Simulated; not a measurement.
# Sb4Re8, PBE: a self-consistent calculation at fixed positions

Program: an electronic-structure code (development build), plane waves with its own PAW datasets. The cell is a known structure type with other elements put in, then strained and with its atoms displaced. It was generated, and needn't be a real material.

## Input

Lengths are in Å, energies in eV and positions fractional. Keys for the starting density, mixing and convergence are left out.

```yaml
crystal:
  lattice:
    - [10.95791, 0.147252, -0.009725]
    - [0.081253, 5.940776, 0.030287]
    - [-0.002847, 0.016067, 3.245008]
  atoms:
    - { symbol: Sb, position: [0.114906, 0.406858, 0.18654] }
    - { symbol: Sb, position: [0.891561, 0.617843, 0.737207] }
    - { symbol: Sb, position: [0.617596, 0.095781, 0.737177] }
    - { symbol: Sb, position: [0.397708, 0.912309, 0.300994] }
    - { symbol: Re, position: [0.070275, 0.817869, 0.274793] }
    - { symbol: Re, position: [0.946291, 0.193803, 0.734083] }
    - { symbol: Re, position: [0.567517, 0.649901, 0.76813] }
    - { symbol: Re, position: [0.431394, 0.31945, 0.246007] }
    - { symbol: Re, position: [0.713733, 0.355994, 0.259942] }
    - { symbol: Re, position: [0.284225, 0.613079, 0.733322] }
    - { symbol: Re, position: [0.203687, 0.17333, 0.748752] }
    - { symbol: Re, position: [0.79307, 0.844633, 0.254473] }
kpoints:
  mp_grid: { grid: [2, 3, 6], shift: [0.0, 0.0, 0.5] }
magnetization:
  spin_polarized: false
scf:
  occupations: { method: fermi_dirac }
  lower_state_search: "off"
hamiltonian:
  pseudopotentials: { kind: paw }
  xc: pbe
basis:
  ecutwfc: 420
```

## Result

- Free energy: -112870.2680 eV per cell, -9405.8557 eV per atom (its zero depends on the PAW datasets)
- Energy extrapolated to zero smearing: -112870.1632 eV per cell
- Valence electrons: 180
- k-points at the start of the run: 18
- Spin: not polarised

Electrons near each atom are the smooth valence density's integral over a sphere (radii in Å: Sb 1.40, Re 1.40). The spheres may overlap, only waves up to 11 Å⁻¹ are summed, and the values aren't ionic charges.

| Atom | Electrons |
|---|---|
| Sb 1 | 14.14 |
| Sb 2 | 13.90 |
| Sb 3 | 13.60 |
| Sb 4 | 13.48 |
| Re 5 | 13.52 |
| Re 6 | 13.50 |
| Re 7 | 13.44 |
| Re 8 | 13.59 |
| Re 9 | 13.71 |
| Re 10 | 13.63 |
| Re 11 | 14.03 |
| Re 12 | 13.90 |

Long-wave Fourier components of the smooth valence density, as its integral over the cell times exp(-iG·r), in electrons:

| h k l | d, Å | Re | Im |
|---|---|---|---|
| 1 0 0 | 10.955 | 1.88 | -0.80 |
| 0 1 0 | 5.939 | -6.37 | -3.04 |
| 2 0 0 | 5.477 | -0.73 | -3.06 |
| 1 1 0 | 5.281 | -8.08 | 4.62 |
| 1 -1 0 | 5.163 | 0.57 | 1.19 |
| 2 1 0 | 4.082 | -10.5 | 2.29 |
| 2 -1 0 | 3.973 | 16.7 | 0.10 |
| 3 0 0 | 3.652 | -1.27 | -2.29 |
| 0 0 1 | 3.245 | -3.70 | 1.08 |
| 3 1 0 | 3.149 | 5.02 | -9.13 |
| 1 0 -1 | 3.113 | 5.06 | -2.51 |
| 1 0 1 | 3.110 | -0.87 | 0.88 |
| 3 -1 0 | 3.074 | 6.35 | -1.12 |
| 0 2 0 | 2.970 | -16.5 | -0.97 |

This state isn't known to be the ground state.
